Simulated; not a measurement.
# Ca2Sn2O6, r2SCAN: a self-consistent calculation at fixed positions

Program: an electronic-structure code (development build), plane waves with its own PAW datasets. The cell is strained, with displaced atoms. It was generated, and needn't be a real material.

## Input

Lengths are in Å, energies in eV and positions fractional. Keys for the starting density, mixing and convergence are left out.

```yaml
crystal:
  lattice:
    - [2.604662, -1.82999, -4.671273]
    - [0.008803, 3.043555, -4.626209]
    - [3.518704, 1.786584, 4.630124]
  atoms:
    - { symbol: Ca, position: [0.368465, 0.40438, 0.111979] }
    - { symbol: Ca, position: [0.627983, 0.647692, 0.907061] }
    - { symbol: Sn, position: [0.139344, 0.150803, 0.446609] }
    - { symbol: Sn, position: [0.862862, 0.850434, 0.546115] }
    - { symbol: O, position: [0.538874, 0.968282, 0.697213] }
    - { symbol: O, position: [0.208491, 0.620642, 0.735112] }
    - { symbol: O, position: [0.940157, 0.215815, 0.694845] }
    - { symbol: O, position: [0.446847, 0.048156, 0.291145] }
    - { symbol: O, position: [0.7692, 0.427141, 0.277486] }
    - { symbol: O, position: [0.071647, 0.828374, 0.300118] }
kpoints:
  mp_grid: { grid: [4, 4, 4], shift: [0.0, 0.0, 0.5] }
magnetization:
  spin_polarized: false
scf:
  occupations: { method: gaussian, width: 0.0131 }
  lower_state_search: "off"
hamiltonian:
  pseudopotentials: { kind: paw }
  xc: r2scan
basis:
  ecutwfc: 500
```

## Result

- Free energy: -19138.4542 eV per cell, -1913.8454 eV per atom (its zero depends on the PAW datasets)
- Energy extrapolated to zero smearing: -19138.4542 eV per cell
- Valence electrons: 84
- k-points at the start of the run: 32
- Spin: not polarised

Electrons near each atom are the smooth valence density's integral over a sphere (radii in Å: Ca 1.40, Sn 1.40, O 0.95). The spheres may overlap, only waves up to 11 Å⁻¹ are summed, and the values aren't ionic charges.

| Atom | Electrons |
|---|---|
| Ca 1 | 8.67 |
| Ca 2 | 8.56 |
| Sn 3 | 13.22 |
| Sn 4 | 12.73 |
| O 5 | 5.74 |
| O 6 | 5.78 |
| O 7 | 5.80 |
| O 8 | 5.72 |
| O 9 | 5.76 |
| O 10 | 5.95 |

Long-wave Fourier components of the smooth valence density, as the integral over the cell of the density times exp(-iG·r), in electrons:

| h k l | d, Å | Re | Im |
|---|---|---|---|
| 0 0 1 | 5.138 | -17.0 | -1.31 |
| 1 0 0 | 4.652 | 4.99 | -0.93 |
| 1 1 -1 | 4.643 | 5.26 | 1.84 |
| 0 1 0 | 4.514 | 7.27 | 1.93 |
| 1 1 0 | 4.109 | -3.90 | -1.50 |
| 0 1 -1 | 4.083 | -12.1 | 1.28 |
| 1 0 -1 | 4.071 | -12.8 | -1.07 |
| 1 0 1 | 3.046 | -22.5 | 0.71 |
| 1 1 -2 | 3.025 | -22.6 | 0.66 |
| 0 1 1 | 2.963 | -25.4 | 2.19 |
| 2 1 -1 | 2.826 | 11.8 | -0.23 |
| 1 2 -1 | 2.768 | 16.5 | -0.62 |
| 1 -1 0 | 2.760 | 11.3 | -0.38 |
| 0 1 -2 | 2.611 | 4.67 | -0.12 |

This state isn't known to be the ground state.
